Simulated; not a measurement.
# Ba2O6NaOs, a composed functional: a self-consistent calculation at fixed positions

Program: an electronic-structure code (development build), plane waves with its own PAW datasets. The cell matches entry 1535159 of the Crystallography Open Database, at 1.018 times its volume per atom.

## Input

Lengths are in Å, energies in eV and positions fractional. Keys for the starting density, mixing and convergence are left out.

```yaml
crystal:
  lattice:
    - [0.0, 4.167919, 4.167919]
    - [4.167919, 0.0, 4.167919]
    - [4.167919, 4.167919, 0.0]
  atoms:
    - { symbol: Ba, position: [0.25, 0.25, 0.25] }
    - { symbol: Ba, position: [0.75, 0.75, 0.75] }
    - { symbol: O, position: [0.7744, 0.2256, 0.2256] }
    - { symbol: O, position: [0.2256, 0.7744, 0.2256] }
    - { symbol: O, position: [0.2256, 0.7744, 0.7744] }
    - { symbol: O, position: [0.7744, 0.2256, 0.7744] }
    - { symbol: O, position: [0.2256, 0.2256, 0.7744] }
    - { symbol: O, position: [0.7744, 0.7744, 0.2256] }
    - { symbol: Na, position: [0.5, 0.5, 0.5] }
    - { symbol: Os, position: [0.0, 0.0, 0.0] }
kpoints:
  mp_grid: { grid: [4, 4, 4], shift: [0.0, 0.0, 0.0] }
magnetization:
  spin_polarized: false
scf:
  occupations: { method: tetrahedron }
  lower_state_search: "off"
hamiltonian:
  pseudopotentials: { kind: paw }
  xc: { exchange: r2scan, correlation: pbesol }
basis:
  ecutwfc: 500
```

## Result

- Free energy: -28276.4127 eV per cell, -2827.6413 eV per atom (its zero depends on the PAW datasets)
- Valence electrons: 81
- k-points at the start of the run: 8
- Spin: not polarised

Electrons near each atom are the smooth valence density's integral over a sphere (radii in Å: Ba 1.40, O 0.95, Na 1.40, Os 1.40). The spheres may overlap, only waves up to 11 Å⁻¹ are summed, and the values aren't ionic charges.

| Atom | Electrons |
|---|---|
| Ba 1 | 7.33 |
| Ba 2 | 7.33 |
| O 3 | 5.75 |
| O 4 | 5.75 |
| O 5 | 5.75 |
| O 6 | 5.75 |
| O 7 | 5.75 |
| O 8 | 5.75 |
| Na 9 | 8.58 |
| Os 10 | 16.16 |

Long-wave Fourier components of the smooth valence density, as its integral over the cell times exp(-iG·r), in electrons:

| h k l | d, Å | Re | Im |
|---|---|---|---|
| 0 0 1 | 4.813 | 9.40 | 0.00 |
| 0 1 0 | 4.813 | 9.40 | 0.00 |
| 1 0 0 | 4.813 | 9.40 | 0.00 |
| 1 1 1 | 4.813 | 9.40 | 0.00 |
| 0 1 1 | 4.168 | 19.0 | 0.00 |
| 1 0 1 | 4.168 | 19.0 | 0.00 |
| 1 1 0 | 4.168 | 19.0 | 0.00 |
| 1 2 1 | 2.947 | 13.7 | 0.00 |
| 2 1 1 | 2.947 | 13.7 | 0.00 |
| 0 1 -1 | 2.947 | 13.7 | 0.00 |
| 1 0 -1 | 2.947 | 13.7 | 0.00 |
| 1 1 2 | 2.947 | 13.7 | 0.00 |
| 1 -1 0 | 2.947 | 13.7 | 0.00 |
| 1 1 -1 | 2.513 | -0.10 | 0.00 |

This state isn't known to be the ground state.
